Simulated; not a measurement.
# Mo2Te4, r2SCAN: a self-consistent calculation at fixed positions

Program: an electronic-structure code (development build), plane waves with its own PAW datasets. The cell is strained, with displaced atoms. It was generated, and needn't be a real material.

## Input

Lengths are in Å, energies in eV and positions fractional. Keys for the starting density, mixing and convergence are left out.

```yaml
crystal:
  lattice:
    - [1.763991, 2.911138, 0.068782]
    - [-1.752308, 2.904393, 0.086783]
    - [-0.07143, 0.356404, 14.132415]
  atoms:
    - { symbol: Mo, position: [0.304982, 0.353475, 0.255884] }
    - { symbol: Mo, position: [0.668061, 0.713606, 0.750657] }
    - { symbol: Te, position: [0.337063, 0.317502, 0.629773] }
    - { symbol: Te, position: [0.665258, 0.646677, 0.124248] }
    - { symbol: Te, position: [0.328802, 0.347631, 0.879988] }
    - { symbol: Te, position: [0.661072, 0.63658, 0.384735] }
kpoints:
  mp_grid: { grid: [6, 6, 2], shift: [0.5, 0.0, 0.5] }
magnetization:
  spin_polarized: false
scf:
  occupations: { method: fermi_dirac, width: 0.0608 }
  lower_state_search: "off"
hamiltonian:
  pseudopotentials: { kind: paw }
  xc: r2scan
basis:
  ecutwfc: 500
```

## Result

- Free energy: -37915.3321 eV per cell, -6319.2220 eV per atom (its zero depends on the PAW datasets)
- Energy extrapolated to zero smearing: -37915.3320 eV per cell
- Valence electrons: 92
- k-points at the start of the run: 36
- Spin: not polarised

Electrons near each atom are the smooth valence density's integral over a sphere (radii in Å: Mo 1.40, Te 1.40). The spheres may overlap, only waves up to 11 Å⁻¹ are summed, and the values aren't ionic charges.

| Atom | Electrons |
|---|---|
| Mo 1 | 12.74 |
| Mo 2 | 12.89 |
| Te 3 | 14.38 |
| Te 4 | 14.26 |
| Te 5 | 14.27 |
| Te 6 | 14.28 |

Long-wave Fourier components of the smooth valence density, as its integral over the cell times exp(-iG·r), in electrons:

| h k l | d, Å | Re | Im |
|---|---|---|---|
| 0 0 1 | 14.117 | -0.37 | 0.72 |
| 0 0 2 | 7.059 | -22.9 | 0.91 |
| 0 0 3 | 4.706 | 1.05 | -1.70 |
| 0 0 4 | 3.529 | -24.2 | 3.51 |
| 1 0 0 | 3.014 | -25.7 | -0.77 |
| 0 1 0 | 3.002 | -27.6 | -0.25 |
| 1 0 1 | 2.958 | 8.95 | -1.60 |
| 0 1 1 | 2.958 | 7.20 | 4.92 |
| 1 0 -1 | 2.937 | -7.86 | 0.72 |
| 0 1 -1 | 2.916 | -8.20 | -3.84 |
| 1 1 0 | 2.905 | -25.0 | -0.25 |
| 1 1 1 | 2.875 | -11.2 | -2.70 |
| 0 0 5 | 2.824 | -1.64 | -1.99 |
| 1 1 -1 | 2.817 | 11.5 | 4.72 |

This state isn't known to be the ground state.
